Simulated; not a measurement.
# Tl2Cl2O8, PBE: a self-consistent calculation at fixed positions

Program: an electronic-structure code (development build), plane waves with its own PAW datasets. The cell is strained, with displaced atoms. It was generated, and needn't be a real material.

## Input

Lengths are in Å, energies in eV and positions fractional. Keys for the starting density, mixing and convergence are left out.

```yaml
crystal:
  lattice:
    - [-7.145187, 3.859635, 3.829047]
    - [3.509644, 0.041071, 3.662077]
    - [3.549802, 3.813137, 0.000914]
  atoms:
    - { symbol: Tl, position: [0.247193, 0.744595, 0.750883] }
    - { symbol: Tl, position: [0.750502, 0.248818, 0.253297] }
    - { symbol: Cl, position: [0.002789, 0.999676, 0.0044] }
    - { symbol: Cl, position: [0.500215, 0.498507, 0.49776] }
    - { symbol: O, position: [0.062148, 0.197712, 0.183763] }
    - { symbol: O, position: [0.564893, 0.689081, 0.68967] }
    - { symbol: O, position: [0.308017, 0.432547, 0.434321] }
    - { symbol: O, position: [0.809025, 0.938983, 0.934029] }
    - { symbol: O, position: [0.063818, 0.191167, 0.689007] }
    - { symbol: O, position: [0.560312, 0.692584, 0.180599] }
    - { symbol: O, position: [0.061308, 0.676701, 0.1867] }
    - { symbol: O, position: [0.563835, 0.188157, 0.681762] }
kpoints:
  mp_grid: { grid: [2, 4, 4], shift: [0.0, 0.5, 0.0] }
magnetization:
  spin_polarized: false
scf:
  occupations: { method: fermi_dirac }
  lower_state_search: "off"
hamiltonian:
  pseudopotentials: { kind: paw }
  xc: pbe
basis:
  ecutwfc: 420
```

## Result

- Free energy: -29566.0380 eV per cell, -2463.8365 eV per atom (its zero depends on the PAW datasets)
- Energy extrapolated to zero smearing: -29566.0380 eV per cell
- Valence electrons: 88
- k-points at the start of the run: 16
- Spin: not polarised

Electrons near each atom are the smooth valence density's integral over a sphere (radii in Å: Tl 1.40, Cl 1.28, O 0.95). The spheres may overlap, only waves up to 11 Å⁻¹ are summed, and the values aren't ionic charges.

| Atom | Electrons |
|---|---|
| Tl 1 | 11.11 |
| Tl 2 | 11.11 |
| Cl 3 | 8.17 |
| Cl 4 | 8.22 |
| O 5 | 5.63 |
| O 6 | 5.60 |
| O 7 | 5.57 |
| O 8 | 5.55 |
| O 9 | 5.64 |
| O 10 | 5.63 |
| O 11 | 5.64 |
| O 12 | 5.68 |

Long-wave Fourier components of the smooth valence density, as its integral over the cell times exp(-iG·r), in electrons:

| h k l | d, Å | Re | Im |
|---|---|---|---|
| 1 0 0 | 8.640 | 0.29 | -0.04 |
| 0 0 1 | 4.537 | 0.13 | -0.05 |
| 0 1 0 | 4.405 | -0.73 | -0.46 |
| 2 0 0 | 4.320 | 4.75 | -15.5 |
| 1 -1 -1 | 4.306 | -0.05 | 0.22 |
| 1 0 -1 | 4.256 | 5.29 | 14.1 |
| 0 1 1 | 4.251 | 4.41 | 15.2 |
| 1 -1 0 | 4.192 | 4.41 | 15.4 |
| 1 0 1 | 3.814 | 24.8 | -0.20 |
| 1 1 0 | 3.702 | 23.4 | 0.42 |
| 2 -1 -1 | 3.550 | 23.1 | -0.01 |
| 1 1 1 | 3.460 | -0.28 | -0.20 |
| 2 0 -1 | 3.359 | -0.23 | 0.28 |
| 2 -1 0 | 3.350 | -0.36 | 0.18 |

This state isn't known to be the ground state.
